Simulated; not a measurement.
# Ge2Au2Y2, r2SCAN: a self-consistent calculation at fixed positions

Program: an electronic-structure code (development build), plane waves with its own PAW datasets. The cell is a known structure type with other elements put in, at an estimated volume, with no exact symmetry. It was generated, and needn't be a real material.

## Input

Lengths are in Å, energies in eV and positions fractional. Keys for the starting density, mixing and convergence are left out.

```yaml
crystal:
  lattice:
    - [2.18724721, 3.83674668, -0.06410028]
    - [-2.24042611, 3.86744973, -0.01520842]
    - [-0.08102796, -0.07588533, 7.54049303]
  atoms:
    - { symbol: Ge, position: [0.315107, 0.341315, 0.813361] }
    - { symbol: Ge, position: [0.66613, 0.618484, 0.361256] }
    - { symbol: Au, position: [0.339376, 0.326738, 0.271365] }
    - { symbol: Au, position: [0.655087, 0.657069, 0.720322] }
    - { symbol: "Y", position: [0.030277, 0.987578, 0.02082] }
    - { symbol: "Y", position: [0.963038, 0.968739, 0.521654] }
kpoints:
  mp_grid: { grid: [5, 5, 3], shift: [0.5, 0.0, 0.0] }
magnetization:
  spin_polarized: false
scf:
  occupations: { method: fermi_dirac }
  lower_state_search: "off"
hamiltonian:
  pseudopotentials: { kind: paw }
  xc: r2scan
basis:
  ecutwfc: 500
```

## Result

- Free energy: -42657.1626 eV per cell, -7109.5271 eV per atom (its zero depends on the PAW datasets)
- Energy extrapolated to zero smearing: -42657.1504 eV per cell
- Valence electrons: 88
- k-points at the start of the run: 38
- Spin: not polarised

Electrons near each atom are the smooth valence density's integral over a sphere (radii in Å: Ge 1.40, Au 1.40, Y 1.40). The spheres may overlap, only waves up to 11 Å⁻¹ are summed, and the values aren't ionic charges.

| Atom | Electrons |
|---|---|
| Ge 1 | 13.08 |
| Ge 2 | 13.23 |
| Au 3 | 18.00 |
| Au 4 | 18.05 |
| Y 5 | 8.73 |
| Y 6 | 8.94 |

Long-wave Fourier components of the smooth valence density, as the integral over the cell of the density times exp(-iG·r), in electrons:

| h k l | d, Å | Re | Im |
|---|---|---|---|
| 0 0 1 | 7.538 | -8.96 | 1.95 |
| 0 1 0 | 3.862 | -15.2 | -0.71 |
| 1 1 0 | 3.851 | -8.29 | -0.35 |
| 1 0 0 | 3.815 | -12.3 | -0.59 |
| 0 0 2 | 3.769 | -23.1 | 13.8 |
| 1 1 -1 | 3.458 | -5.46 | 9.58 |
| 0 1 1 | 3.449 | -3.94 | -9.61 |
| 1 0 -1 | 3.444 | 10.3 | -12.6 |
| 0 1 -1 | 3.425 | 13.7 | -8.78 |
| 1 1 1 | 3.401 | 8.20 | 5.50 |
| 1 0 1 | 3.364 | -2.04 | -12.6 |
| 1 1 -2 | 2.722 | 23.5 | 5.73 |
| 1 0 -2 | 2.721 | 19.2 | 14.0 |
| 0 1 2 | 2.709 | 29.0 | -5.44 |

This state isn't known to be the ground state.
